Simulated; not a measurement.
# SnSe4Cu2Mn, r2SCAN +U: a self-consistent calculation at fixed positions

Program: an electronic-structure code (development build), plane waves with its own PAW datasets. The cell is a known structure type with other elements put in, then strained and with its atoms displaced. It was generated, and needn't be a real material.

## Input

Lengths are in Å, energies in eV and positions fractional. Keys for the starting density, mixing and convergence are left out.

```yaml
crystal:
  lattice:
    - [0.082083, 5.833212, -0.090979]
    - [5.705841, 0.082083, 0.006675]
    - [2.88731, 3.048318, -5.621658]
  atoms:
    - { symbol: Sn, position: [0.488609, 0.467643, 0.006893], spin: 0.0 }
    - { symbol: Se, position: [0.62851, 0.580736, 0.252404], spin: 0.0 }
    - { symbol: Se, position: [0.374198, 0.863088, 0.699453], spin: 0.0 }
    - { symbol: Se, position: [0.127534, 0.076821, 0.251682], spin: 0.0 }
    - { symbol: Se, position: [0.852107, 0.373009, 0.744459], spin: 0.0 }
    - { symbol: Cu, position: [0.682001, 0.223564, 0.506024], spin: 1.0 }
    - { symbol: Cu, position: [0.246861, 0.767453, 0.474895], spin: 1.0 }
    - { symbol: Mn, position: [0.975987, 0.969528, 0.000416], spin: 4.5 }
kpoints:
  mp_grid: { grid: [4, 4, 3], shift: [0.0, 0.0, 0.0] }
magnetization:
  spin_polarized: true
scf:
  occupations: { method: fermi_dirac, width: 0.0689 }
hamiltonian:
  pseudopotentials: { kind: paw }
  xc: r2scan
  hubbard:
    projectors: all-electron-ortho-atomic
    sites:
      - { species: Cu, l: d, u_eff: 3.56 }
      - { species: Mn, l: d, u_eff: 5.6 }
      - { species: Se, l: p, u_eff: 0.0 }
    v: [{ species: [Cu, Se], l: [d, p], v: 0.51, r_cut: 2.592 }]
basis:
  ecutwfc: 500
```

## Result

- Free energy: -45118.9384 eV per cell, -5639.8673 eV per atom (its zero depends on the PAW datasets)
- Energy extrapolated to zero smearing: -45118.9382 eV per cell
- Valence electrons: 131
- k-points at the start of the run: 26
- Spin: collinear
- Total spin moment of the cell: about 5.0 μB

Electrons near each atom are the smooth valence density's integral over a sphere (radii in Å: Sn 1.40, Se 1.40, Cu 1.40, Mn 1.40). The spheres may overlap, only waves up to 11 Å⁻¹ are summed, and the values aren't ionic charges. The spin moments are the program's own, from other spheres that don't overlap.

| Atom | Electrons | Spin moment, μB |
|---|---|---|
| Sn 1 | 12.40 | 0.01 |
| Se 2 | 15.34 | -0.01 |
| Se 3 | 15.27 | 0.00 |
| Se 4 | 15.32 | 0.00 |
| Se 5 | 15.26 | 0.00 |
| Cu 6 | 18.73 | 0.01 |
| Cu 7 | 18.85 | 0.01 |
| Mn 8 | 13.92 | 4.43 |

Long-wave Fourier components of the smooth valence density, as its integral over the cell times exp(-iG·r), in electrons:

| h k l | d, Å | Re | Im |
|---|---|---|---|
| 0 0 1 | 5.577 | -15.3 | -3.27 |
| 1 0 1 | 5.235 | 6.12 | 4.21 |
| 1 0 0 | 5.100 | -6.62 | 0.89 |
| 0 1 0 | 5.085 | 5.91 | 1.19 |
| 0 1 1 | 5.072 | -1.98 | -3.71 |
| 1 1 1 | 4.136 | -9.69 | -2.63 |
| 1 -1 0 | 4.020 | -11.4 | -16.6 |
| 1 1 2 | 3.355 | 31.2 | 59.2 |
| 1 -1 1 | 3.299 | 46.2 | -38.9 |
| 1 1 0 | 3.290 | 55.2 | -32.1 |
| 1 -1 -1 | 3.224 | 58.5 | 46.6 |
| 1 0 2 | 3.181 | -2.77 | 3.17 |
| 0 1 -1 | 3.119 | -6.87 | -1.17 |
| 0 1 2 | 3.111 | 6.62 | -2.20 |

This state isn't known to be the ground state.
